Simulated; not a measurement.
# HfOs, PBE with spin-orbit coupling: a self-consistent calculation at fixed positions

Program: an electronic-structure code (development build), plane waves with its own PAW datasets. The cell is a known structure type with other elements put in, at an estimated volume. It was generated, and needn't be a real material.

## Input

Lengths are in Å, energies in eV and positions fractional. Keys for the starting density, mixing and convergence are left out.

```yaml
crystal:
  lattice:
    - [3.124723, 0.0, 0.0]
    - [0.0, 3.124723, 0.0]
    - [0.0, 0.0, 3.48686]
  atoms:
    - { symbol: Hf, position: [0.5, 0.5, 0.5] }
    - { symbol: Os, position: [0.0, 0.0, 0.0], spin: 2, spin_axis: [0.0, 0.0, 1.0] }
kpoints:
  mp_grid: { grid: [6, 6, 5], shift: [0.0, 0.0, 0.0] }
magnetization:
  noncollinear: true
  spin_orbit: true
scf:
  occupations: { method: fermi_dirac, width: 0.0271 }
hamiltonian:
  pseudopotentials: { kind: paw_fr }
  xc: pbe
basis:
  ecutwfc: 420
```

## Result

- Free energy: -27154.9744 eV per cell, -13577.4872 eV per atom (its zero depends on the PAW datasets)
- Energy extrapolated to zero smearing: -27154.9732 eV per cell
- Valence electrons: 42
- k-points at the start of the run: 30
- Spin: spinor wavefunctions, with every site's spin moment under 0.01 μB

Electrons near each atom are the smooth valence density's integral over a sphere (radii in Å: Hf 1.40, Os 1.40). The spheres may overlap, only waves up to 11 Å⁻¹ are summed, and the values aren't ionic charges.

| Atom | Electrons |
|---|---|
| Hf 1 | 24.26 |
| Os 2 | 14.94 |

Long-wave Fourier components of the smooth valence density, as its integral over the cell times exp(-iG·r), in electrons:

| h k l | d, Å | Re | Im |
|---|---|---|---|
| 0 0 1 | 3.487 | -8.58 | 0.00 |
| 0 1 0 | 3.125 | -8.41 | 0.00 |
| 1 0 0 | 3.125 | -8.41 | 0.00 |
| 0 1 1 | 2.327 | 20.7 | 0.00 |
| 0 1 -1 | 2.327 | 20.7 | 0.00 |
| 1 0 1 | 2.327 | 20.7 | 0.00 |
| 1 0 -1 | 2.327 | 20.7 | 0.00 |
| 1 1 0 | 2.209 | 19.5 | 0.00 |
| 1 -1 0 | 2.209 | 19.5 | 0.00 |
| 1 1 1 | 1.866 | -6.76 | 0.00 |
| 1 1 -1 | 1.866 | -6.76 | 0.00 |
| 1 -1 1 | 1.866 | -6.76 | 0.00 |
| 1 -1 -1 | 1.866 | -6.76 | 0.00 |
| 0 0 2 | 1.743 | 13.8 | 0.00 |

This state isn't known to be the ground state.
